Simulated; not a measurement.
# Ag2As4Ce2, PBE +U: a self-consistent calculation at fixed positions

Program: an electronic-structure code (development build), plane waves with its own PAW datasets. The cell matches entry 1525868 of the Crystallography Open Database, at 1.045 times its volume per atom.

## Input

Lengths are in Å, energies in eV and positions fractional. Keys for the starting density, mixing and convergence are left out.

```yaml
crystal:
  lattice:
    - [4.1377124, 0.0, 0.0]
    - [0.0, 4.1377124, 0.0]
    - [0.0, 0.0, 10.68111637]
  atoms:
    - { symbol: Ag, position: [0.75, 0.25, 0.0] }
    - { symbol: Ag, position: [0.25, 0.75, 0.0] }
    - { symbol: As, position: [0.25, 0.25, 0.1747] }
    - { symbol: As, position: [0.75, 0.75, 0.8253] }
    - { symbol: Ce, position: [0.25, 0.25, 0.7293], spin: 1.0 }
    - { symbol: Ce, position: [0.75, 0.75, 0.2707], spin: -1.0 }
    - { symbol: As, position: [0.75, 0.25, 0.5] }
    - { symbol: As, position: [0.25, 0.75, 0.5] }
kpoints:
  mp_grid: { grid: [4, 4, 2], shift: [0.5, 0.5, 0.5] }
magnetization:
  spin_polarized: true
scf:
  occupations: { method: gaussian, width: 0.0471 }
hamiltonian:
  pseudopotentials: { kind: paw }
  xc: pbe
  hubbard:
    projectors: all-electron-ortho-atomic
    sites: [{ species: Ce, l: f, u: 4.19, j: 0.65 }]
basis:
  ecutwfc: 420
```

## Result

- Free energy: -47761.6281 eV per cell, -5970.2035 eV per atom (its zero depends on the PAW datasets)
- Energy extrapolated to zero smearing: -47761.6262 eV per cell
- Valence electrons: 122
- k-points at the start of the run: 16 (the crystal's symmetry wasn't imposed)
- Spin: collinear
- Total spin moment of the cell: about 0.0 μB

Electrons near each atom are the smooth valence density's integral over a sphere (radii in Å: Ag 1.40, As 1.40, Ce 1.40). The spheres may overlap, only waves up to 11 Å⁻¹ are summed, and the values aren't ionic charges. The spin moments are the program's own, from other spheres that don't overlap.

| Atom | Electrons | Spin moment, μB |
|---|---|---|
| Ag 1 | 18.09 | 0.00 |
| Ag 2 | 18.09 | 0.00 |
| As 3 | 14.10 | 0.01 |
| As 4 | 14.10 | -0.01 |
| Ce 5 | 9.30 | 0.99 |
| Ce 6 | 9.30 | -0.99 |
| As 7 | 13.86 | 0.00 |
| As 8 | 13.86 | 0.00 |

Long-wave Fourier components of the smooth valence density, as the integral over the cell of the density times exp(-iG·r), in electrons:

| h k l | d, Å | Re | Im |
|---|---|---|---|
| 0 0 1 | 10.681 | 18.1 | 0.00 |
| 0 0 2 | 5.341 | 27.1 | 0.00 |
| 0 1 1 | 3.858 | -7.94 | 0.00 |
| 0 1 -1 | 3.858 | 7.94 | 0.00 |
| 1 0 1 | 3.858 | -7.94 | 0.00 |
| 1 0 -1 | 3.858 | 7.94 | 0.00 |
| 0 0 3 | 3.560 | -11.5 | 0.00 |
| 0 1 2 | 3.271 | -19.9 | 0.00 |
| 0 1 -2 | 3.271 | 19.9 | 0.00 |
| 1 0 2 | 3.271 | -19.9 | 0.00 |
| 1 0 -2 | 3.271 | 19.9 | 0.00 |
| 1 1 0 | 2.926 | 16.1 | 0.00 |
| 1 -1 0 | 2.926 | -16.1 | 0.00 |
| 1 1 1 | 2.822 | -2.86 | 0.00 |

This state isn't known to be the ground state. An open f shell has many self-consistent states, and a run often ends in a higher one.
